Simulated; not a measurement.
# K4O5Cs2Co2, a composed functional: a self-consistent calculation at fixed positions

Program: an electronic-structure code (development build), plane waves with its own PAW datasets. The cell is a known structure type with other elements put in, at an estimated volume. It was generated, and needn't be a real material.

## Input

Lengths are in Å, energies in eV and positions fractional. Keys for the starting density, mixing and convergence are left out.

```yaml
crystal:
  lattice:
    - [3.564152, 5.736199, 0.0]
    - [3.564152, -5.736199, 0.0]
    - [0.21655, 0.0, -7.047388]
  atoms:
    - { symbol: K, position: [0.7781, 0.2219, 0.0] }
    - { symbol: K, position: [0.2219, 0.7781, 0.0] }
    - { symbol: O, position: [0.5715, 0.8597, 0.7742] }
    - { symbol: O, position: [0.1403, 0.4285, 0.2258] }
    - { symbol: O, position: [0.4285, 0.1403, 0.2258] }
    - { symbol: O, position: [0.8597, 0.5715, 0.7742] }
    - { symbol: Cs, position: [0.3285, 0.3285, 0.8064] }
    - { symbol: Cs, position: [0.6715, 0.6715, 0.1936] }
    - { symbol: Co, position: [0.1931, 0.1931, 0.3183] }
    - { symbol: Co, position: [0.8069, 0.8069, 0.6817] }
    - { symbol: O, position: [0.0, 0.0, 0.5] }
    - { symbol: K, position: [0.2455, 0.7545, 0.5] }
    - { symbol: K, position: [0.7545, 0.2455, 0.5] }
kpoints:
  mp_grid: { grid: [3, 3, 3], shift: [0.5, 0.5, 0.0] }
magnetization:
  spin_polarized: false
scf:
  occupations: { method: fermi_dirac }
  lower_state_search: "off"
hamiltonian:
  pseudopotentials: { kind: paw }
  xc: { exchange: { rpbe: 0.38, b88: 0.62 }, correlation: pbesol }
basis:
  ecutwfc: 420
```

## Result

- Free energy: -30707.5407 eV per cell, -2362.1185 eV per atom (its zero depends on the PAW datasets)
- Energy extrapolated to zero smearing: -30707.3096 eV per cell
- Valence electrons: 118
- k-points at the start of the run: 10
- Spin: not polarised

Electrons near each atom are the smooth valence density's integral over a sphere (radii in Å: K 1.40, O 0.95, Cs 1.40, Co 1.39). The spheres may overlap, only waves up to 11 Å⁻¹ are summed, and the values aren't ionic charges.

| Atom | Electrons |
|---|---|
| K 1 | 7.90 |
| K 2 | 7.90 |
| O 3 | 5.55 |
| O 4 | 5.55 |
| O 5 | 5.55 |
| O 6 | 5.55 |
| Cs 7 | 6.71 |
| Cs 8 | 6.71 |
| Co 9 | 17.12 |
| Co 10 | 17.12 |
| O 11 | 5.61 |
| K 12 | 7.87 |
| K 13 | 7.87 |

Long-wave Fourier components of the smooth valence density, as its integral over the cell times exp(-iG·r), in electrons:

| h k l | d, Å | Re | Im |
|---|---|---|---|
| 0 0 1 | 7.047 | -10.5 | 0.00 |
| 0 1 0 | 6.053 | 10.4 | 0.00 |
| 1 0 0 | 6.053 | 10.4 | 0.00 |
| 1 -1 0 | 5.736 | 15.4 | 0.00 |
| 0 1 1 | 4.652 | -39.3 | 0.00 |
| 1 0 1 | 4.652 | -39.3 | 0.00 |
| 0 1 -1 | 4.534 | 19.5 | 0.00 |
| 1 0 -1 | 4.534 | 19.5 | 0.00 |
| 1 -1 1 | 4.449 | -13.9 | 0.00 |
| 1 -1 -1 | 4.449 | -13.9 | 0.00 |
| 1 1 0 | 3.562 | -14.9 | 0.00 |
| 0 0 2 | 3.524 | -14.6 | 0.00 |
| 1 -2 0 | 3.369 | 7.88 | 0.00 |
| 2 -1 0 | 3.369 | 7.88 | 0.00 |

This state isn't known to be the ground state.
